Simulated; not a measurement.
# CoCl2, a composed functional: a self-consistent calculation at fixed positions

Program: an electronic-structure code (development build), plane waves with its own PAW datasets. The cell matches entry 1011293 of the Crystallography Open Database, at 1.024 times its volume per atom.

## Input

Lengths are in Å, energies in eV and positions fractional. Keys for the starting density, mixing and convergence are left out.

```yaml
crystal:
  lattice:
    - [1.027086, -3.42021, 0.0]
    - [0.0, 1.864318, -3.045833]
    - [6.208211, 0.0, 0.0]
  atoms:
    - { symbol: Co, position: [0.0, 0.0, 0.0], spin: 3.0 }
    - { symbol: Cl, position: [0.5, 0.75, 0.75], spin: 0.0 }
    - { symbol: Cl, position: [0.5, 0.25, 0.25], spin: 0.0 }
kpoints:
  mp_grid: { grid: [4, 4, 2], shift: [0, 0, 0] }
magnetization:
  spin_polarized: true
scf:
  occupations: { method: fermi_dirac, width: 0.0127 }
hamiltonian:
  pseudopotentials: { kind: paw }
  xc:
    exchange: pbe
    correlation: pbe
    exx: { coeff: 0.24, omega: 0.178 }
basis:
  ecutwfc: 420
```

## Result

The hybrid ran on the mesh above. Its free energy and density were then corrected to a 6×6×3 mesh, by adding the change that a PBE run showed between the two meshes.

- Free energy: -7287.9317 eV per cell, -2429.3106 eV per atom (its zero depends on the PAW datasets)
- Valence electrons: 31
- k-points at the start of the run: 14
- Spin: collinear
- Total spin moment of the cell: about 3.0 μB

Electrons near each atom are the smooth valence density's integral over a sphere (radii in Å: Co 1.39, Cl 1.28). The spheres may overlap, only waves up to 11 Å⁻¹ are summed, and the values aren't ionic charges. The spin moments are the program's own, from other spheres that don't overlap.

| Atom | Electrons | Spin moment, μB |
|---|---|---|
| Co 1 | 15.85 | 2.72 |
| Cl 2 | 6.24 | 0.10 |
| Cl 3 | 6.24 | 0.10 |

Long-wave Fourier components of the smooth valence density, as its integral over the cell times exp(-iG·r), in electrons:

| h k l | d, Å | Re | Im |
|---|---|---|---|
| 0 0 1 | 5.856 | 15.3 | 0.00 |
| 0 1 0 | 3.046 | 12.4 | 0.00 |
| 1 0 1 | 3.046 | 12.4 | 0.00 |
| 1 -1 0 | 3.046 | 12.4 | 0.00 |
| 0 0 2 | 2.928 | 5.53 | 0.00 |
| 0 1 1 | 2.917 | 5.48 | 0.00 |
| 1 0 0 | 2.917 | 5.48 | 0.00 |
| 1 -1 1 | 2.917 | 5.48 | 0.00 |
| 0 1 -1 | 2.529 | 16.5 | 0.00 |
| 1 0 2 | 2.529 | 16.5 | 0.00 |
| 1 -1 -1 | 2.529 | 16.5 | 0.00 |
| 0 1 2 | 2.321 | 10.7 | 0.00 |
| 1 0 -1 | 2.321 | 10.7 | 0.00 |
| 1 -1 2 | 2.321 | 10.7 | 0.00 |

This state isn't known to be the ground state.
